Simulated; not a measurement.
# MnBa2TeO6, a composed functional: a self-consistent calculation at fixed positions

Program: an electronic-structure code (development build), plane waves with its own PAW datasets. The cell is strained, with displaced atoms. It was generated, and needn't be a real material.

## Input

Lengths are in Å, energies in eV and positions fractional. Keys for the starting density, mixing and convergence are left out.

```yaml
crystal:
  lattice:
    - [2.884128, 1.714825, 4.683272]
    - [-2.988253, 1.687734, 4.756637]
    - [-0.075523, -3.256514, 4.6683]
  atoms:
    - { symbol: Mn, position: [0.99873, 0.017126, 0.001848], spin: 4.5 }
    - { symbol: Ba, position: [0.236997, 0.250114, 0.250193] }
    - { symbol: Ba, position: [0.72372, 0.718058, 0.772311] }
    - { symbol: Te, position: [0.542777, 0.516329, 0.473797] }
    - { symbol: O, position: [0.743803, 0.702644, 0.27023] }
    - { symbol: O, position: [0.265239, 0.73668, 0.721736] }
    - { symbol: O, position: [0.747186, 0.231983, 0.750538] }
    - { symbol: O, position: [0.683283, 0.271229, 0.264249] }
    - { symbol: O, position: [0.279292, 0.283981, 0.732307] }
    - { symbol: O, position: [0.288391, 0.761907, 0.2337] }
kpoints:
  mp_grid: { grid: [4, 4, 4], shift: [0.0, 0.5, 0.0] }
magnetization:
  spin_polarized: true
scf:
  occupations: { method: fermi_dirac }
hamiltonian:
  pseudopotentials: { kind: paw }
  xc:
    exchange: { pbe: { weight: 1.0, kappa: 0.911, mu: 0.2541 } }
    correlation: { pbe: 1.0 }
basis:
  ecutwfc: 420
```

## Result

- Free energy: -26320.8956 eV per cell, -2632.0896 eV per atom (its zero depends on the PAW datasets)
- Energy extrapolated to zero smearing: -26320.8950 eV per cell
- Valence electrons: 87
- k-points at the start of the run: 32
- Spin: collinear
- Total spin moment of the cell: about 5.0 μB

Electrons near each atom are the smooth valence density's integral over a sphere (radii in Å: Mn 1.40, Ba 1.40, Te 1.40, O 0.95). The spheres may overlap, only waves up to 11 Å⁻¹ are summed, and the values aren't ionic charges. The spin moments are the program's own, from other spheres that don't overlap.

| Atom | Electrons | Spin moment, μB |
|---|---|---|
| Mn 1 | 14.15 | 3.94 |
| Ba 2 | 7.43 | 0.00 |
| Ba 3 | 7.44 | 0.00 |
| Te 4 | 16.09 | 0.01 |
| O 5 | 6.11 | 0.03 |
| O 6 | 5.73 | 0.04 |
| O 7 | 5.75 | 0.05 |
| O 8 | 5.76 | 0.06 |
| O 9 | 5.69 | 0.07 |
| O 10 | 5.75 | 0.06 |

Long-wave Fourier components of the smooth valence density, as the integral over the cell of the density times exp(-iG·r), in electrons:

| h k l | d, Å | Re | Im |
|---|---|---|---|
| 0 1 0 | 4.787 | -3.86 | -0.36 |
| 1 0 0 | 4.757 | -5.13 | 2.88 |
| 1 1 1 | 4.701 | -2.94 | 1.31 |
| 0 0 1 | 4.646 | -0.78 | -2.08 |
| 0 1 1 | 4.140 | 23.0 | -0.17 |
| 1 1 0 | 4.096 | 22.7 | -6.90 |
| 1 0 1 | 4.034 | 22.5 | 0.16 |
| 1 -1 0 | 2.935 | 17.3 | -1.54 |
| 1 2 1 | 2.932 | 16.7 | -4.98 |
| 1 0 -1 | 2.892 | 16.2 | -4.10 |
| 2 1 1 | 2.880 | 15.4 | 1.72 |
| 0 1 -1 | 2.868 | 16.5 | -3.01 |
| 1 1 2 | 2.845 | 16.3 | -3.50 |
| 0 2 1 | 2.519 | 2.55 | -1.77 |

This state isn't known to be the ground state.
